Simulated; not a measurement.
# W4B4, PBE: a self-consistent calculation at fixed positions

Program: an electronic-structure code (development build), plane waves with its own PAW datasets. The cell is disordered. It was generated, and needn't be a real material.

## Input

Lengths are in Å, energies in eV and positions fractional. Keys for the starting density, mixing and convergence are left out.

```yaml
crystal:
  lattice:
    - [4.448783, 0.534689, -0.544976]
    - [0.578389, 4.335656, 0.802368]
    - [-0.033631, -0.128445, 4.503969]
  atoms:
    - { symbol: W, position: [0.952775, 0.018164, 0.123175] }
    - { symbol: W, position: [0.528691, 0.797194, 0.370765] }
    - { symbol: W, position: [0.508235, 0.255477, 0.668762] }
    - { symbol: W, position: [0.999564, 0.543369, 0.819215] }
    - { symbol: B, position: [0.956143, 0.016888, 0.599817] }
    - { symbol: B, position: [0.448474, 0.278352, 0.14668] }
    - { symbol: B, position: [0.186549, 0.536236, 0.284118] }
    - { symbol: B, position: [0.894884, 0.386945, 0.397654] }
kpoints:
  mp_grid: { grid: [4, 4, 4], shift: [0.5, 0.5, 0.5] }
magnetization:
  spin_polarized: false
scf:
  occupations: { method: fermi_dirac }
  lower_state_search: "off"
hamiltonian:
  pseudopotentials: { kind: paw }
  xc: pbe
basis:
  ecutwfc: 420
```

## Result

- Free energy: -42156.7728 eV per cell, -5269.5966 eV per atom (its zero depends on the PAW datasets)
- Energy extrapolated to zero smearing: -42156.6954 eV per cell
- Valence electrons: 68
- k-points at the start of the run: 32
- Spin: not polarised

Electrons near each atom are the smooth valence density's integral over a sphere (radii in Å: W 1.40, B 1.15). The spheres may overlap, only waves up to 11 Å⁻¹ are summed, and the values aren't ionic charges.

| Atom | Electrons |
|---|---|
| W 1 | 13.30 |
| W 2 | 13.18 |
| W 3 | 13.20 |
| W 4 | 13.11 |
| B 5 | 3.46 |
| B 6 | 3.40 |
| B 7 | 3.83 |
| B 8 | 3.65 |

Long-wave Fourier components of the smooth valence density, as its integral over the cell times exp(-iG·r), in electrons:

| h k l | d, Å | Re | Im |
|---|---|---|---|
| 0 0 1 | 4.388 | -2.99 | -0.18 |
| 1 0 0 | 4.336 | 2.19 | 4.59 |
| 0 1 0 | 4.260 | 0.99 | -1.96 |
| 1 1 0 | 3.501 | -2.15 | 6.89 |
| 0 1 1 | 3.390 | 9.80 | -12.9 |
| 1 0 -1 | 3.388 | 14.8 | -2.11 |
| 1 0 1 | 2.850 | 13.7 | 0.55 |
| 0 1 -1 | 2.805 | -6.61 | 8.62 |
| 1 1 1 | 2.758 | -6.49 | -2.62 |
| 1 -1 0 | 2.721 | -1.39 | 1.33 |
| 1 1 -1 | 2.716 | 12.2 | 9.95 |
| 1 -1 -1 | 2.591 | -10.3 | 6.02 |
| 0 0 2 | 2.194 | -5.97 | -0.64 |
| 2 0 0 | 2.168 | 18.0 | 1.51 |

This state isn't known to be the ground state.
